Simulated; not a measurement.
# Se4Fe4, PBE with spin-orbit coupling: a self-consistent calculation at fixed positions

Program: an electronic-structure code (development build), plane waves with its own PAW datasets. The cell is a known structure type with other elements put in, at an estimated volume. It was generated, and needn't be a real material.

## Input

Lengths are in Å, energies in eV and positions fractional. Keys for the starting density, mixing and convergence are left out.

```yaml
crystal:
  lattice:
    - [0.0, 6.358882, 0.0]
    - [-1.835653, 3.179441, 5.273698]
    - [1.835653, 3.179441, 5.273698]
  atoms:
    - { symbol: Se, position: [0.20835, 0.12505, 0.12495] }
    - { symbol: Se, position: [0.70835, 0.62505, 0.62495] }
    - { symbol: Se, position: [0.29165, 0.37505, 0.37495] }
    - { symbol: Se, position: [0.79165, 0.87505, 0.87495] }
    - { symbol: Fe, position: [0.0, 0.0, 0.0], spin: 4, spin_axis: [0.28567, 0.4948, 0.82071] }
    - { symbol: Fe, position: [0.5, 0.5, 0.5], spin: -4, spin_axis: [0.28567, 0.4948, 0.82071] }
    - { symbol: Fe, position: [0.25, 0.75, 0.75], spin: 4, spin_axis: [0.28567, 0.4948, 0.82071] }
    - { symbol: Fe, position: [0.75, 0.25, 0.25], spin: -4, spin_axis: [0.28567, 0.4948, 0.82071] }
kpoints:
  mp_grid: { grid: [4, 5, 5], shift: [0.5, 0.0, 0.0] }
magnetization:
  noncollinear: true
  spin_orbit: true
scf:
  occupations: { method: cold, width: 0.0112 }
hamiltonian:
  pseudopotentials: { kind: paw_fr }
  xc: pbe
basis:
  ecutwfc: 420
```

## Result

- Free energy: -39800.1510 eV per cell, -4975.0189 eV per atom (its zero depends on the PAW datasets)
- Energy extrapolated to zero smearing: -39800.1510 eV per cell
- Valence electrons: 128
- k-points at the start of the run: 50
- Spin: spinor wavefunctions
- Total spin moment of the cell: about (0.0, 0.0, 0.0) μB

Electrons near each atom are the smooth valence density's integral over a sphere (radii in Å: Se 1.40, Fe 1.40). The spheres may overlap, only waves up to 11 Å⁻¹ are summed, and the values aren't ionic charges. The spin moments are the program's own, under a smooth weight round each atom that overlaps its neighbours', so an atom can show some of a neighbour's spin and they needn't add up to the total.

| Atom | Electrons | Spin moment (x, y, z), μB |
|---|---|---|
| Se 1 | 15.24 | 0.00, 0.00, 0.00 |
| Se 2 | 15.24 | 0.00, 0.00, 0.00 |
| Se 3 | 15.24 | 0.00, 0.00, 0.01 |
| Se 4 | 15.24 | 0.00, 0.00, -0.01 |
| Fe 5 | 15.79 | 0.23, 0.40, 2.01 |
| Fe 6 | 15.79 | -0.23, -0.40, -2.01 |
| Fe 7 | 15.79 | 0.22, 0.77, 1.90 |
| Fe 8 | 15.79 | -0.22, -0.77, -1.90 |

Long-wave Fourier components of the smooth valence density, as its integral over the cell times exp(-iG·r), in electrons:

| h k l | d, Å | Re | Im |
|---|---|---|---|
| 1 0 1 | 3.179 | 24.7 | 0.01 |
| 1 1 0 | 3.179 | 24.7 | 0.03 |
| 2 1 1 | 3.179 | 24.7 | 0.01 |
| 1 0 -1 | 2.723 | 35.2 | -0.01 |
| 1 1 2 | 2.723 | -35.2 | -0.01 |
| 1 2 1 | 2.723 | -35.2 | 0.01 |
| 1 -1 0 | 2.723 | 35.2 | 0.01 |
| 2 0 0 | 2.723 | -35.2 | -0.04 |
| 2 2 2 | 2.723 | 35.2 | 0.04 |
| 0 2 2 | 2.637 | 2.55 | 0.00 |
| 1 2 3 | 2.030 | 49.9 | 0.02 |
| 1 -1 -2 | 2.030 | 49.9 | 0.01 |
| 1 3 2 | 2.030 | 49.9 | 0.01 |
| 1 -2 -1 | 2.030 | 49.9 | 0.02 |

A later search on this cell and these settings reached a state 1.4 meV per atom lower, so the state above isn't the ground state.
